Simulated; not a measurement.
# Ni3Ho, PBE: a self-consistent calculation at fixed positions

Program: an electronic-structure code (development build), plane waves with its own PAW datasets. The cell is a known structure type with other elements put in, then strained and with its atoms displaced. It was generated, and needn't be a real material.

## Input

Lengths are in Å, energies in eV and positions fractional. Keys for the starting density, mixing and convergence are left out.

```yaml
crystal:
  lattice:
    - [3.899479, 0.122974, 0.051039]
    - [0.122974, 3.936641, -0.040282]
    - [0.051039, -0.040282, 3.860779]
  atoms:
    - { symbol: Ni, position: [0.967704, 0.542173, 0.516194] }
    - { symbol: Ni, position: [0.523031, 0.018258, 0.451418] }
    - { symbol: Ni, position: [0.527601, 0.528522, 0.985219] }
    - { symbol: Ho, position: [0.012921, 0.977152, 0.94733] }
kpoints:
  mp_grid: { grid: [5, 5, 5], shift: [0.0, 0.0, 0.5] }
magnetization:
  spin_polarized: false
scf:
  occupations: { method: fermi_dirac }
  lower_state_search: "off"
hamiltonian:
  pseudopotentials: { kind: paw }
  xc: pbe
basis:
  ecutwfc: 420
```

## Result

- Free energy: -28836.0649 eV per cell, -7209.0162 eV per atom (its zero depends on the PAW datasets)
- Energy extrapolated to zero smearing: -28835.6587 eV per cell
- Valence electrons: 75
- k-points at the start of the run: 63
- Spin: not polarised

Electrons near each atom are the smooth valence density's integral over a sphere (radii in Å: Ni 1.38, Ho 1.40). The spheres may overlap, only waves up to 11 Å⁻¹ are summed, and the values aren't ionic charges.

| Atom | Electrons |
|---|---|
| Ni 1 | 17.64 |
| Ni 2 | 17.56 |
| Ni 3 | 17.59 |
| Ho 4 | 19.31 |

Long-wave Fourier components of the smooth valence density, as its integral over the cell times exp(-iG·r), in electrons:

| h k l | d, Å | Re | Im |
|---|---|---|---|
| 0 1 0 | 3.930 | 1.23 | 7.25 |
| 1 0 0 | 3.893 | 0.71 | 6.58 |
| 0 0 1 | 3.859 | 0.52 | 3.54 |
| 1 1 0 | 2.857 | -0.56 | 0.47 |
| 0 1 -1 | 2.784 | 0.99 | 4.35 |
| 1 0 1 | 2.779 | -0.71 | 5.02 |
| 0 1 1 | 2.724 | -2.29 | -0.24 |
| 1 0 -1 | 2.704 | -1.61 | -11.1 |
| 1 -1 0 | 2.682 | 0.73 | -8.12 |
| 1 1 1 | 2.301 | 44.4 | -0.23 |
| 1 1 -1 | 2.292 | 42.3 | -13.7 |
| 1 -1 1 | 2.238 | 43.5 | 9.43 |
| 1 -1 -1 | 2.168 | 39.7 | -4.01 |
| 0 2 0 | 1.965 | 37.4 | -8.61 |

This state isn't known to be the ground state.
